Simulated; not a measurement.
# Cu2H2Pt8, a composed functional: a self-consistent calculation at fixed positions

Program: an electronic-structure code (development build), plane waves with its own PAW datasets. The cell is a known structure type with other elements put in, at an estimated volume. It was generated, and needn't be a real material.

## Input

Lengths are in Å, energies in eV and positions fractional. Keys for the starting density, mixing and convergence are left out.

```yaml
crystal:
  lattice:
    - [5.09228599, 0.0, 0.0]
    - [0.5873214, 6.30720442, 0.0]
    - [-0.13827402, -0.11285664, 5.35053827]
  atoms:
    - { symbol: Cu, position: [0.4977, 0.6621, 0.2458] }
    - { symbol: Cu, position: [0.5023, 0.3379, 0.7542] }
    - { symbol: H, position: [0.01607, 0.1769, 0.25208] }
    - { symbol: H, position: [0.98393, 0.8231, 0.74792] }
    - { symbol: Pt, position: [0.2526, 0.358, 0.4232] }
    - { symbol: Pt, position: [0.7474, 0.642, 0.5768] }
    - { symbol: Pt, position: [0.2178, 0.888, 0.4306] }
    - { symbol: Pt, position: [0.7822, 0.112, 0.5694] }
    - { symbol: Pt, position: [0.7388, 0.387, 0.0941] }
    - { symbol: Pt, position: [0.2612, 0.613, 0.9059] }
    - { symbol: Pt, position: [0.7763, 0.904, 0.0613] }
    - { symbol: Pt, position: [0.2237, 0.096, 0.9387] }
kpoints:
  mp_grid: { grid: [4, 3, 4], shift: [0.0, 0.5, 0.0] }
magnetization:
  spin_polarized: false
scf:
  occupations: { method: fermi_dirac }
hamiltonian:
  pseudopotentials: { kind: paw }
  xc:
    exchange: { pbe: { weight: 1.0, kappa: 1.211, mu: 0.2617 } }
    correlation: { pbe: 1.0 }
basis:
  ecutwfc: 420
```

## Result

- Free energy: -114123.2526 eV per cell, -9510.2711 eV per atom (its zero depends on the PAW datasets)
- Energy extrapolated to zero smearing: -114123.0760 eV per cell
- Valence electrons: 184
- k-points at the start of the run: 26
- Spin: not polarised

Electrons near each atom are the smooth valence density's integral over a sphere (radii in Å: Cu 1.40, H 0.66, Pt 1.40). The spheres may overlap, only waves up to 11 Å⁻¹ are summed, and the values aren't ionic charges.

| Atom | Electrons |
|---|---|
| Cu 1 | 20.30 |
| Cu 2 | 20.30 |
| H 3 | 0.60 |
| H 4 | 0.60 |
| Pt 5 | 16.98 |
| Pt 6 | 16.98 |
| Pt 7 | 16.98 |
| Pt 8 | 16.98 |
| Pt 9 | 17.10 |
| Pt 10 | 17.10 |
| Pt 11 | 16.80 |
| Pt 12 | 16.80 |

Long-wave Fourier components of the smooth valence density, as its integral over the cell times exp(-iG·r), in electrons:

| h k l | d, Å | Re | Im |
|---|---|---|---|
| 0 1 0 | 6.306 | -11.5 | 0.00 |
| 0 0 1 | 5.351 | -0.17 | 0.00 |
| 1 0 0 | 5.069 | -24.3 | 0.00 |
| 1 1 0 | 4.141 | 26.1 | 0.00 |
| 0 1 -1 | 4.123 | -20.5 | 0.00 |
| 0 1 1 | 4.038 | 19.4 | 0.00 |
| 1 -1 0 | 3.784 | 27.5 | 0.00 |
| 1 0 -1 | 3.724 | -3.39 | 0.00 |
| 1 0 1 | 3.637 | -2.07 | 0.00 |
| 1 1 -1 | 3.329 | 31.4 | 0.00 |
| 1 1 1 | 3.224 | -22.7 | 0.00 |
| 0 2 0 | 3.153 | -3.79 | 0.00 |
| 1 -1 -1 | 3.097 | -22.5 | 0.00 |
| 1 -1 1 | 3.082 | 18.2 | 0.00 |

This state isn't known to be the ground state.
